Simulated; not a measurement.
# Cu5Sm, PBE +U: a self-consistent calculation at fixed positions

Program: an electronic-structure code (development build), plane waves with its own PAW datasets. The cell is a known structure type with other elements put in, at an estimated volume. It was generated, and needn't be a real material.

## Input

Lengths are in Å, energies in eV and positions fractional. Keys for the starting density, mixing and convergence are left out.

```yaml
crystal:
  lattice:
    - [5.14168028, 0.0, 0.0]
    - [-2.57083964, 4.45282632, 0.0]
    - [0.0, 0.0, 4.14968246]
  atoms:
    - { symbol: Cu, position: [0.3333, 0.6667, 0.0] }
    - { symbol: Cu, position: [0.6666, 0.3333, 0.0] }
    - { symbol: Sm, position: [0.0, 0.0, 0.0] }
    - { symbol: Cu, position: [0.5, 0.0, 0.5] }
    - { symbol: Cu, position: [0.5, 0.5, 0.5] }
    - { symbol: Cu, position: [0.0, 0.5, 0.5] }
kpoints:
  mp_grid: { grid: [4, 4, 4], shift: [0.0, 0.0, 0.0] }
magnetization:
  spin_polarized: true
scf:
  occupations: { method: fermi_dirac }
hamiltonian:
  pseudopotentials: { kind: paw }
  xc: pbe
  hubbard:
    projectors: all-electron-ortho-atomic
    sites:
      - { species: Cu, l: d, u_eff: 2.06 }
      - { species: Sm, l: f, u_eff: 6.97 }
basis:
  ecutwfc: 420
```

## Result

- Free energy: -41369.3238 eV per cell, -6894.8873 eV per atom (its zero depends on the PAW datasets)
- Energy extrapolated to zero smearing: -41369.2781 eV per cell
- Valence electrons: 111
- k-points at the start of the run: 21
- Spin: collinear
- Total spin moment of the cell: about 6.3 μB

Electrons near each atom are the smooth valence density's integral over a sphere (radii in Å: Cu 1.40, Sm 1.40). The spheres may overlap, only waves up to 11 Å⁻¹ are summed, and the values aren't ionic charges. The spin moments are the program's own, from other spheres that don't overlap.

| Atom | Electrons | Spin moment, μB |
|---|---|---|
| Cu 1 | 18.65 | 0.01 |
| Cu 2 | 18.65 | 0.01 |
| Sm 3 | 13.88 | 5.86 |
| Cu 4 | 18.69 | 0.02 |
| Cu 5 | 18.68 | 0.02 |
| Cu 6 | 18.68 | 0.02 |

Long-wave Fourier components of the smooth valence density, as its integral over the cell times exp(-iG·r), in electrons:

| h k l | d, Å | Re | Im |
|---|---|---|---|
| 0 1 0 | 4.453 | -21.7 | 0.00 |
| 1 0 0 | 4.453 | -21.7 | -0.01 |
| 1 -1 0 | 4.453 | -21.7 | -0.01 |
| 0 0 1 | 4.150 | -5.00 | 0.00 |
| 0 1 1 | 3.036 | 8.98 | 0.00 |
| 0 1 -1 | 3.036 | 8.98 | 0.00 |
| 1 0 1 | 3.036 | 8.98 | 0.00 |
| 1 0 -1 | 3.036 | 8.98 | 0.00 |
| 1 -1 1 | 3.036 | 8.98 | 0.00 |
| 1 -1 -1 | 3.036 | 8.98 | 0.00 |
| 1 1 0 | 2.571 | 21.0 | 0.01 |
| 1 -2 0 | 2.571 | 21.0 | 0.01 |
| 2 -1 0 | 2.571 | 21.0 | 0.02 |
| 0 2 0 | 2.226 | 30.8 | 0.00 |

This state isn't known to be the ground state. An open f shell has many self-consistent states, and a run often ends in a higher one.
